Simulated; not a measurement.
# F15Ni8, r2SCAN: a self-consistent calculation at fixed positions

Program: an electronic-structure code (development build), plane waves with its own PAW datasets. The cell is a crystal's, with a point defect. It was generated, and needn't be a real material.

## Input

Lengths are in Å, energies in eV and positions fractional. Keys for the starting density, mixing and convergence are left out.

```yaml
crystal:
  lattice:
    - [4.568789, 4.587868, -3.187837]
    - [-0.0446, 4.559362, 3.077603]
    - [4.536319, -4.616233, 3.096106]
  atoms:
    - { symbol: F, position: [0.471793, 0.651661, 0.824436] }
    - { symbol: F, position: [0.233552, 0.150582, 0.079442] }
    - { symbol: F, position: [0.976215, 0.655655, 0.329548] }
    - { symbol: F, position: [0.72868, 0.155717, 0.571805] }
    - { symbol: F, position: [0.424711, 0.148995, 0.776537] }
    - { symbol: F, position: [0.175535, 0.660537, 0.02474] }
    - { symbol: F, position: [0.925757, 0.15798, 0.271571] }
    - { symbol: F, position: [0.664085, 0.662166, 0.523611] }
    - { symbol: F, position: [0.024387, 0.352912, 0.674799] }
    - { symbol: F, position: [0.768859, 0.856655, 0.922006] }
    - { symbol: F, position: [0.520607, 0.34883, 0.172863] }
    - { symbol: F, position: [0.329086, 0.349578, 0.483056] }
    - { symbol: F, position: [0.069064, 0.856477, 0.726939] }
    - { symbol: F, position: [0.832025, 0.344106, 0.978632] }
    - { symbol: F, position: [0.570186, 0.856936, 0.229419] }
    - { symbol: Ni, position: [0.000854, 0.996085, 0.004443] }
    - { symbol: Ni, position: [0.499884, 0.99963, 0.502093] }
    - { symbol: Ni, position: [0.254756, 0.496414, 0.750569] }
    - { symbol: Ni, position: [0.756208, 0.500823, 0.246527] }
    - { symbol: Ni, position: [0.246263, 0.503926, 0.249981] }
    - { symbol: Ni, position: [0.999194, 0.994915, 0.497438] }
    - { symbol: Ni, position: [0.746817, 0.49655, 0.745444] }
    - { symbol: Ni, position: [0.494642, 0.996129, 0.998659] }
kpoints:
  mp_grid: { grid: [3, 4, 3], shift: [0.5, 0.0, 0.0] }
magnetization:
  spin_polarized: false
scf:
  occupations: { method: fermi_dirac, width: 0.0226 }
  lower_state_search: "off"
hamiltonian:
  pseudopotentials: { kind: paw }
  xc: r2scan
basis:
  ecutwfc: 500
```

## Result

- Free energy: -58901.7821 eV per cell, -2560.9470 eV per atom (its zero depends on the PAW datasets)
- Energy extrapolated to zero smearing: -58901.7605 eV per cell
- Valence electrons: 249
- k-points at the start of the run: 19
- Spin: not polarised

Electrons near each atom are the smooth valence density's integral over a sphere (radii in Å: F 0.96, Ni 1.38). The spheres may overlap, only waves up to 11 Å⁻¹ are summed, and the values aren't ionic charges.

| Atom | Electrons |
|---|---|
| F 1 | 6.75 |
| F 2 | 6.75 |
| F 3 | 6.75 |
| F 4 | 6.76 |
| F 5 | 6.74 |
| F 6 | 6.74 |
| F 7 | 6.74 |
| F 8 | 6.74 |
| F 9 | 6.73 |
| F 10 | 6.73 |
| F 11 | 6.73 |
| F 12 | 6.74 |
| F 13 | 6.73 |
| F 14 | 6.74 |
| F 15 | 6.74 |
| Ni 16 | 17.83 |
| Ni 17 | 17.64 |
| Ni 18 | 17.83 |
| Ni 19 | 17.73 |
| Ni 20 | 17.56 |
| Ni 21 | 17.69 |
| Ni 22 | 17.68 |
| Ni 23 | 17.88 |

Long-wave Fourier components of the smooth valence density, as its integral over the cell times exp(-iG·r), in electrons:

| h k l | d, Å | Re | Im |
|---|---|---|---|
| 1 0 0 | 6.882 | 0.53 | 5.42 |
| 0 0 1 | 6.794 | 5.62 | 2.72 |
| 1 0 -1 | 5.179 | -3.39 | -3.80 |
| 0 1 0 | 5.112 | -2.39 | -4.38 |
| 0 1 -1 | 4.707 | 5.26 | 2.98 |
| 1 1 0 | 4.648 | -4.07 | 4.47 |
| 1 1 -1 | 4.580 | 2.55 | -7.28 |
| 1 0 1 | 4.552 | 1.92 | -9.62 |
| 1 -1 0 | 3.715 | 4.11 | 2.69 |
| 0 1 1 | 3.658 | 2.22 | 5.04 |
| 2 0 0 | 3.441 | 7.16 | 1.28 |
| 1 -1 1 | 3.434 | -4.66 | -3.20 |
| 0 0 2 | 3.397 | -3.15 | -6.73 |
| 1 1 1 | 3.366 | 5.26 | -2.12 |

This state isn't known to be the ground state.
